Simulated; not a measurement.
# Sr2Ir4, PBE: a self-consistent calculation at fixed positions

Program: an electronic-structure code (development build), plane waves with its own PAW datasets. The cell matches entry 1523825 of the Crystallography Open Database, at 0.982 times its volume per atom.

## Input

Lengths are in Å, energies in eV and positions fractional. Keys for the starting density, mixing and convergence are left out.

```yaml
crystal:
  lattice:
    - [0.0, 3.90031235, 3.90031235]
    - [3.90031235, 0.0, 3.90031235]
    - [3.90031235, 3.90031235, 0.0]
  atoms:
    - { symbol: Sr, position: [0.0, 0.0, 0.0] }
    - { symbol: Sr, position: [0.25, 0.25, 0.25] }
    - { symbol: Ir, position: [0.625, 0.625, 0.625], spin: 1, spin_axis: [0.70711, 0.70711, 0.0] }
    - { symbol: Ir, position: [0.125, 0.625, 0.625], spin: -1, spin_axis: [0.70711, 0.70711, 0.0] }
    - { symbol: Ir, position: [0.625, 0.625, 0.125], spin: 1, spin_axis: [0.70711, 0.70711, 0.0] }
    - { symbol: Ir, position: [0.625, 0.125, 0.625], spin: -1, spin_axis: [0.70711, 0.70711, 0.0] }
kpoints:
  mp_grid: { grid: [4, 4, 4], shift: [0.0, 0.0, 0.0] }
magnetization:
  noncollinear: true
  spin_orbit: false
scf:
  occupations: { method: fermi_dirac }
hamiltonian:
  pseudopotentials: { kind: paw }
  xc: pbe
basis:
  ecutwfc: 420
```

## Result

- Free energy: -54831.2372 eV per cell, -9138.5395 eV per atom (its zero depends on the PAW datasets)
- Energy extrapolated to zero smearing: -54831.1412 eV per cell
- Valence electrons: 88
- k-points at the start of the run: 13
- Spin: spinor wavefunctions, with every site's spin moment under 0.01 μB

Electrons near each atom are the smooth valence density's integral over a sphere (radii in Å: Sr 1.40, Ir 1.40). The spheres may overlap, only waves up to 11 Å⁻¹ are summed, and the values aren't ionic charges.

| Atom | Electrons |
|---|---|
| Sr 1 | 8.20 |
| Sr 2 | 8.20 |
| Ir 3 | 15.92 |
| Ir 4 | 15.92 |
| Ir 5 | 15.92 |
| Ir 6 | 15.92 |

Long-wave Fourier components of the smooth valence density, as its integral over the cell times exp(-iG·r), in electrons:

| h k l | d, Å | Re | Im |
|---|---|---|---|
| 0 1 0 | 4.504 | -12.0 | 12.0 |
| 1 0 0 | 4.504 | -12.0 | 12.0 |
| 1 1 1 | 4.504 | -12.0 | -12.0 |
| 0 0 1 | 4.504 | -12.0 | 12.0 |
| 1 -1 0 | 2.758 | 8.11 | 0.00 |
| 0 1 -1 | 2.758 | 8.11 | 0.00 |
| 1 0 -1 | 2.758 | 8.11 | 0.00 |
| 1 2 1 | 2.758 | 8.11 | 0.00 |
| 2 1 1 | 2.758 | 8.11 | 0.00 |
| 1 1 2 | 2.758 | 8.11 | 0.00 |
| 0 2 1 | 2.352 | 13.8 | 13.8 |
| 1 2 0 | 2.352 | 13.8 | 13.8 |
| 1 -1 1 | 2.352 | 13.8 | -13.8 |
| 1 -1 -1 | 2.352 | 13.8 | 13.8 |

This state isn't known to be the ground state.
